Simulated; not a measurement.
# Ge4In4Br4, r2SCAN: a self-consistent calculation at fixed positions

Program: an electronic-structure code (development build), plane waves with its own PAW datasets. The cell is a known structure type with other elements put in, at an estimated volume. It was generated, and needn't be a real material.

## Input

Lengths are in Å, energies in eV and positions fractional. Keys for the starting density, mixing and convergence are left out.

```yaml
crystal:
  lattice:
    - [6.973149, 0.0, 0.0]
    - [0.0, 7.18851, 0.0]
    - [3.304827, 0.0, 7.013869]
  atoms:
    - { symbol: Ge, position: [0.7758, 0.1308, 0.4414] }
    - { symbol: Ge, position: [0.7242, 0.6308, 0.0586] }
    - { symbol: Ge, position: [0.2242, 0.8692, 0.5586] }
    - { symbol: Ge, position: [0.2758, 0.3692, 0.9414] }
    - { symbol: In, position: [0.8575, 0.3006, 0.1181] }
    - { symbol: In, position: [0.6425, 0.8006, 0.3819] }
    - { symbol: In, position: [0.1425, 0.6994, 0.8819] }
    - { symbol: In, position: [0.3575, 0.1994, 0.6181] }
    - { symbol: Br, position: [0.767, 0.1026, 0.9163] }
    - { symbol: Br, position: [0.733, 0.6026, 0.5837] }
    - { symbol: Br, position: [0.233, 0.8974, 0.0837] }
    - { symbol: Br, position: [0.267, 0.3974, 0.4163] }
kpoints:
  mp_grid: { grid: [3, 3, 3], shift: [0.0, 0.5, 0.5] }
magnetization:
  spin_polarized: false
scf:
  occupations: { method: fermi_dirac }
  lower_state_search: "off"
hamiltonian:
  pseudopotentials: { kind: paw }
  xc: r2scan
basis:
  ecutwfc: 500
```

## Result

- Free energy: -50828.2474 eV per cell, -4235.6873 eV per atom (its zero depends on the PAW datasets)
- Energy extrapolated to zero smearing: -50828.0950 eV per cell
- Valence electrons: 136
- k-points at the start of the run: 10
- Spin: not polarised

Electrons near each atom are the smooth valence density's integral over a sphere (radii in Å: Ge 1.40, In 1.40, Br 1.40). The spheres may overlap, only waves up to 11 Å⁻¹ are summed, and the values aren't ionic charges.

| Atom | Electrons |
|---|---|
| Ge 1 | 12.72 |
| Ge 2 | 12.72 |
| Ge 3 | 12.72 |
| Ge 4 | 12.72 |
| In 5 | 11.65 |
| In 6 | 11.65 |
| In 7 | 11.65 |
| In 8 | 11.65 |
| Br 9 | 6.14 |
| Br 10 | 6.14 |
| Br 11 | 6.14 |
| Br 12 | 6.14 |

Long-wave Fourier components of the smooth valence density, as its integral over the cell times exp(-iG·r), in electrons:

| h k l | d, Å | Re | Im |
|---|---|---|---|
| 1 0 1 | 6.179 | 44.8 | 0.00 |
| 0 1 1 | 5.020 | -25.7 | 0.00 |
| 0 1 -1 | 5.020 | -25.7 | 0.00 |
| 1 1 0 | 4.741 | -1.08 | 0.00 |
| 1 -1 0 | 4.741 | -1.08 | 0.00 |
| 1 1 1 | 4.686 | -17.0 | 0.00 |
| 1 -1 1 | 4.686 | 17.0 | 0.00 |
| 1 0 -1 | 3.931 | -14.7 | 0.00 |
| 0 2 0 | 3.594 | -26.6 | 0.00 |
| 0 0 2 | 3.507 | 41.1 | 0.00 |
| 1 1 -1 | 3.449 | 12.7 | 0.00 |
| 1 -1 -1 | 3.449 | -12.7 | 0.00 |
| 1 1 2 | 3.385 | -33.0 | 0.00 |
| 1 -1 2 | 3.385 | -33.0 | 0.00 |

This state isn't known to be the ground state.
